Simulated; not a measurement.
# Ge2Mn6C2, PBE: a self-consistent calculation at fixed positions

Program: an electronic-structure code (development build), plane waves with its own PAW datasets. The cell is disordered. It was generated, and needn't be a real material.

## Input

Lengths are in Å, energies in eV and positions fractional. Keys for the starting density, mixing and convergence are left out.

```yaml
crystal:
  lattice:
    - [4.939027, 0.405209, 0.424565]
    - [0.425174, 5.075259, 0.262136]
    - [-0.520857, -0.434373, 5.182707]
  atoms:
    - { symbol: Ge, position: [0.020849, 0.785831, 0.118046] }
    - { symbol: Ge, position: [0.647953, 0.265117, 0.537829] }
    - { symbol: Mn, position: [0.224342, 0.587436, 0.577504] }
    - { symbol: Mn, position: [0.142655, 0.169752, 0.799374] }
    - { symbol: Mn, position: [0.632347, 0.028538, 0.927026] }
    - { symbol: Mn, position: [0.692776, 0.716198, 0.433076] }
    - { symbol: C, position: [0.828406, 0.399593, 0.0207] }
    - { symbol: C, position: [0.856638, 0.644133, 0.8018] }
    - { symbol: Mn, position: [0.416868, 0.468285, 0.128911] }
    - { symbol: Mn, position: [0.290747, 0.068459, 0.326744] }
kpoints:
  mp_grid: { grid: [4, 4, 4], shift: [0.5, 0.0, 0.0] }
magnetization:
  spin_polarized: false
scf:
  occupations: { method: fermi_dirac }
  lower_state_search: "off"
hamiltonian:
  pseudopotentials: { kind: paw }
  xc: pbe
basis:
  ecutwfc: 420
```

## Result

- Free energy: -32476.1132 eV per cell, -3247.6113 eV per atom (its zero depends on the PAW datasets)
- Energy extrapolated to zero smearing: -32475.8490 eV per cell
- Valence electrons: 126
- k-points at the start of the run: 32
- Spin: not polarised

Electrons near each atom are the smooth valence density's integral over a sphere (radii in Å: Ge 1.40, Mn 1.40, C 1.06). The spheres may overlap, only waves up to 11 Å⁻¹ are summed, and the values aren't ionic charges.

| Atom | Electrons |
|---|---|
| Ge 1 | 13.59 |
| Ge 2 | 13.18 |
| Mn 3 | 14.55 |
| Mn 4 | 14.51 |
| Mn 5 | 14.72 |
| Mn 6 | 14.74 |
| C 7 | 3.60 |
| C 8 | 3.76 |
| Mn 9 | 14.82 |
| Mn 10 | 14.60 |

Long-wave Fourier components of the smooth valence density, as its integral over the cell times exp(-iG·r), in electrons:

| h k l | d, Å | Re | Im |
|---|---|---|---|
| 0 0 1 | 5.222 | -3.36 | -4.69 |
| 0 1 0 | 5.024 | 1.20 | -1.79 |
| 1 0 0 | 4.902 | -9.41 | -6.77 |
| 1 1 0 | 3.845 | -4.25 | 15.5 |
| 0 1 -1 | 3.689 | -3.47 | -5.45 |
| 1 0 -1 | 3.600 | 11.7 | -8.50 |
| 0 1 1 | 3.555 | 23.7 | -0.42 |
| 1 0 1 | 3.549 | 3.30 | 8.52 |
| 1 -1 0 | 3.247 | 9.80 | -9.27 |
| 1 1 -1 | 3.157 | -0.03 | 13.3 |
| 1 1 1 | 3.039 | 1.80 | 6.45 |
| 1 -1 1 | 2.775 | -12.5 | -8.60 |
| 1 -1 -1 | 2.740 | 20.2 | 13.2 |
| 0 0 2 | 2.611 | 12.7 | -1.73 |

This state isn't known to be the ground state.
